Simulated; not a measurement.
# F6Rh2, RPBE with spin-orbit coupling: a self-consistent calculation at fixed positions

Program: an electronic-structure code (development build), plane waves with its own PAW datasets. The cell is strained, with displaced atoms. It was generated, and needn't be a real material.

## Input

Lengths are in Å, energies in eV and positions fractional. Keys for the starting density, mixing and convergence are left out.

```yaml
crystal:
  lattice:
    - [2.268602, -1.59465, -4.104214]
    - [0.076758, 2.750527, -4.065663]
    - [3.079129, 1.649206, 4.03981]
  atoms:
    - { symbol: F, position: [0.908585, 0.598712, 0.750907] }
    - { symbol: F, position: [0.216263, 0.93946, 0.743984] }
    - { symbol: F, position: [0.588079, 0.260777, 0.755961] }
    - { symbol: F, position: [0.071407, 0.430804, 0.255901] }
    - { symbol: F, position: [0.748263, 0.105258, 0.271733] }
    - { symbol: F, position: [0.403832, 0.748573, 0.246505] }
    - { symbol: Rh, position: [0.004308, 0.020091, 0.007162], spin: 1, spin_axis: [0.57656, 0.30881, 0.75645] }
    - { symbol: Rh, position: [0.506077, 0.487773, 0.513427], spin: 1, spin_axis: [0.57656, 0.30881, 0.75645] }
kpoints:
  mp_grid: { grid: [5, 5, 4], shift: [0.0, 0.5, 0.5] }
magnetization:
  noncollinear: true
  spin_orbit: true
scf:
  occupations: { method: fermi_dirac }
hamiltonian:
  pseudopotentials: { kind: paw_fr }
  xc: rpbe
basis:
  ecutwfc: 420
```

## Result

- Free energy: -17681.8829 eV per cell, -2210.2354 eV per atom (its zero depends on the PAW datasets)
- Energy extrapolated to zero smearing: -17681.8783 eV per cell
- Valence electrons: 76
- k-points at the start of the run: 100
- Spin: spinor wavefunctions, with every site's spin moment under 0.01 μB

Electrons near each atom are the smooth valence density's integral over a sphere (radii in Å: F 0.96, Rh 1.40). The spheres may overlap, only waves up to 11 Å⁻¹ are summed, and the values aren't ionic charges.

| Atom | Electrons |
|---|---|
| F 1 | 6.70 |
| F 2 | 6.72 |
| F 3 | 6.80 |
| F 4 | 6.70 |
| F 5 | 6.73 |
| F 6 | 6.73 |
| Rh 7 | 16.60 |
| Rh 8 | 16.65 |

Long-wave Fourier components of the smooth valence density, as the integral over the cell of the density times exp(-iG·r), in electrons:

| h k l | d, Å | Re | Im |
|---|---|---|---|
| 0 0 1 | 4.557 | -0.88 | 0.56 |
| 1 1 -1 | 4.072 | 0.06 | -3.08 |
| 0 1 0 | 4.055 | -0.55 | -3.03 |
| 1 0 0 | 4.050 | 1.64 | 0.68 |
| 1 1 0 | 3.660 | 25.7 | -1.26 |
| 1 0 -1 | 3.624 | 23.9 | -0.50 |
| 0 1 -1 | 3.547 | 22.6 | 0.32 |
| 0 1 1 | 2.687 | 18.5 | -0.44 |
| 1 0 1 | 2.652 | 17.8 | -1.53 |
| 1 1 -2 | 2.651 | 19.1 | 1.13 |
| 2 1 -1 | 2.476 | 3.72 | -1.54 |
| 1 2 -1 | 2.453 | 1.80 | 0.91 |
| 1 -1 0 | 2.433 | 3.88 | -2.10 |
| 1 1 1 | 2.323 | -0.53 | -1.73 |

This state isn't known to be the ground state.
